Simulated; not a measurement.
# Na2Cu2, LDA with spin-orbit coupling: a self-consistent calculation at fixed positions

Program: an electronic-structure code (development build), plane waves with its own PAW datasets. The cell is a known structure type with other elements put in, at an estimated volume. It was generated, and needn't be a real material.

## Input

Lengths are in Å, energies in eV and positions fractional. Keys for the starting density, mixing and convergence are left out.

```yaml
crystal:
  lattice:
    - [0.0, 2.653764, 2.653764]
    - [2.653764, 0.0, 2.653764]
    - [5.307528, 5.307528, 0.0]
  atoms:
    - { symbol: Na, position: [0.0, 0.0, 0.0] }
    - { symbol: Na, position: [0.0, 0.0, 0.5] }
    - { symbol: Cu, position: [0.5, 0.5, 0.25], spin: 1, spin_axis: [0.70711, 0.70711, 0.0] }
    - { symbol: Cu, position: [0.5, 0.5, 0.75], spin: 1, spin_axis: [0.70711, 0.70711, 0.0] }
kpoints:
  mp_grid: { grid: [6, 6, 3], shift: [0.0, 0.0, 0.5] }
magnetization:
  noncollinear: true
  spin_orbit: true
scf:
  occupations: { method: cold, width: 0.1167 }
hamiltonian:
  pseudopotentials: { kind: paw_fr }
  xc: lda
basis:
  ecutwfc: 420
```

## Result

- Free energy: -16042.1250 eV per cell, -4010.5312 eV per atom (its zero depends on the PAW datasets)
- Energy extrapolated to zero smearing: -16042.1244 eV per cell
- Valence electrons: 56
- k-points at the start of the run: 34
- Spin: spinor wavefunctions, with every site's spin moment under 0.01 μB

Electrons near each atom are the smooth valence density's integral over a sphere (radii in Å: Na 1.40, Cu 1.40). The spheres may overlap, only waves up to 11 Å⁻¹ are summed, and the values aren't ionic charges.

| Atom | Electrons |
|---|---|
| Na 1 | 8.54 |
| Na 2 | 8.54 |
| Cu 3 | 18.33 |
| Cu 4 | 18.33 |

Long-wave Fourier components of the smooth valence density, as its integral over the cell times exp(-iG·r), in electrons:

| h k l | d, Å | Re | Im |
|---|---|---|---|
| 0 1 0 | 3.064 | -16.1 | 0.00 |
| 0 0 2 | 3.064 | -16.1 | 0.00 |
| 1 0 0 | 3.064 | -16.1 | 0.00 |
| 1 1 2 | 3.064 | -16.1 | 0.00 |
| 0 1 2 | 2.654 | 40.0 | 0.00 |
| 1 0 2 | 2.654 | 40.0 | 0.00 |
| 1 1 0 | 2.654 | 40.0 | 0.00 |
| 1 1 4 | 1.877 | 31.8 | 0.00 |
| 1 -1 0 | 1.877 | 31.8 | 0.00 |
| 0 1 -2 | 1.877 | 31.8 | 0.00 |
| 1 0 -2 | 1.877 | 31.8 | 0.00 |
| 1 2 2 | 1.877 | 31.8 | 0.00 |
| 2 1 2 | 1.877 | 31.8 | 0.00 |
| 0 2 2 | 1.600 | -9.96 | 0.00 |

This state isn't known to be the ground state.
